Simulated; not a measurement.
# Sc2Nb2O8, r2SCAN: a self-consistent calculation at fixed positions

Program: an electronic-structure code (development build), plane waves with its own PAW datasets. The cell is a known structure type with other elements put in, at an estimated volume. It was generated, and needn't be a real material.

## Input

Lengths are in Å, energies in eV and positions fractional. Keys for the starting density, mixing and convergence are left out.

```yaml
crystal:
  lattice:
    - [-0.405392, 0.0, 4.954415]
    - [5.26293, 0.0, 0.0]
    - [2.428769, 5.42514, 2.477208]
  atoms:
    - { symbol: Sc, position: [0.87922, 0.12922, 0.24156] }
    - { symbol: Sc, position: [0.12078, 0.87078, 0.75844] }
    - { symbol: Nb, position: [0.35381, 0.60381, 0.29238] }
    - { symbol: Nb, position: [0.64619, 0.39619, 0.70762] }
    - { symbol: O, position: [0.48739, 0.29209, 0.43102] }
    - { symbol: O, position: [0.08159, 0.77689, 0.43102] }
    - { symbol: O, position: [0.51261, 0.70791, 0.56898] }
    - { symbol: O, position: [0.91841, 0.22311, 0.56898] }
    - { symbol: O, position: [0.79063, 0.44823, 0.91134] }
    - { symbol: O, position: [0.29803, 0.14043, 0.91134] }
    - { symbol: O, position: [0.20937, 0.55177, 0.08866] }
    - { symbol: O, position: [0.70197, 0.85957, 0.08866] }
kpoints:
  mp_grid: { grid: [4, 4, 4], shift: [0.0, 0.0, 0.0] }
magnetization:
  spin_polarized: false
scf:
  occupations: { method: cold, width: 0.0197 }
  lower_state_search: "off"
hamiltonian:
  pseudopotentials: { kind: paw }
  xc: r2scan
basis:
  ecutwfc: 500
```

## Result

- Free energy: -17974.7708 eV per cell, -1497.8976 eV per atom (its zero depends on the PAW datasets)
- Energy extrapolated to zero smearing: -17974.7708 eV per cell
- Valence electrons: 96
- k-points at the start of the run: 24
- Spin: not polarised

Electrons near each atom are the smooth valence density's integral over a sphere (radii in Å: Sc 1.40, Nb 1.40, O 0.95). The spheres may overlap, only waves up to 11 Å⁻¹ are summed, and the values aren't ionic charges.

| Atom | Electrons |
|---|---|
| Sc 1 | 9.29 |
| Sc 2 | 9.29 |
| Nb 3 | 12.83 |
| Nb 4 | 12.83 |
| O 5 | 5.83 |
| O 6 | 5.83 |
| O 7 | 5.83 |
| O 8 | 5.83 |
| O 9 | 5.83 |
| O 10 | 5.83 |
| O 11 | 5.83 |
| O 12 | 5.83 |

Long-wave Fourier components of the smooth valence density, as the integral over the cell of the density times exp(-iG·r), in electrons:

| h k l | d, Å | Re | Im |
|---|---|---|---|
| 0 0 1 | 5.425 | -5.66 | 0.00 |
| 0 1 0 | 4.723 | -8.10 | 0.00 |
| 0 1 1 | 4.723 | 8.10 | 0.00 |
| 1 0 0 | 4.507 | -1.32 | 0.00 |
| 1 0 1 | 4.507 | -1.32 | 0.00 |
| 1 -1 -1 | 3.089 | -26.7 | 0.00 |
| 1 -1 1 | 3.089 | 26.7 | 0.00 |
| 0 1 2 | 2.978 | 2.65 | 0.00 |
| 0 1 -1 | 2.978 | -2.65 | 0.00 |
| 1 0 -1 | 2.921 | 6.98 | 0.00 |
| 1 0 2 | 2.921 | 6.98 | 0.00 |
| 1 1 0 | 2.919 | 24.1 | 0.00 |
| 1 1 2 | 2.919 | -24.1 | 0.00 |
| 0 0 2 | 2.713 | -3.17 | 0.00 |

This state isn't known to be the ground state.
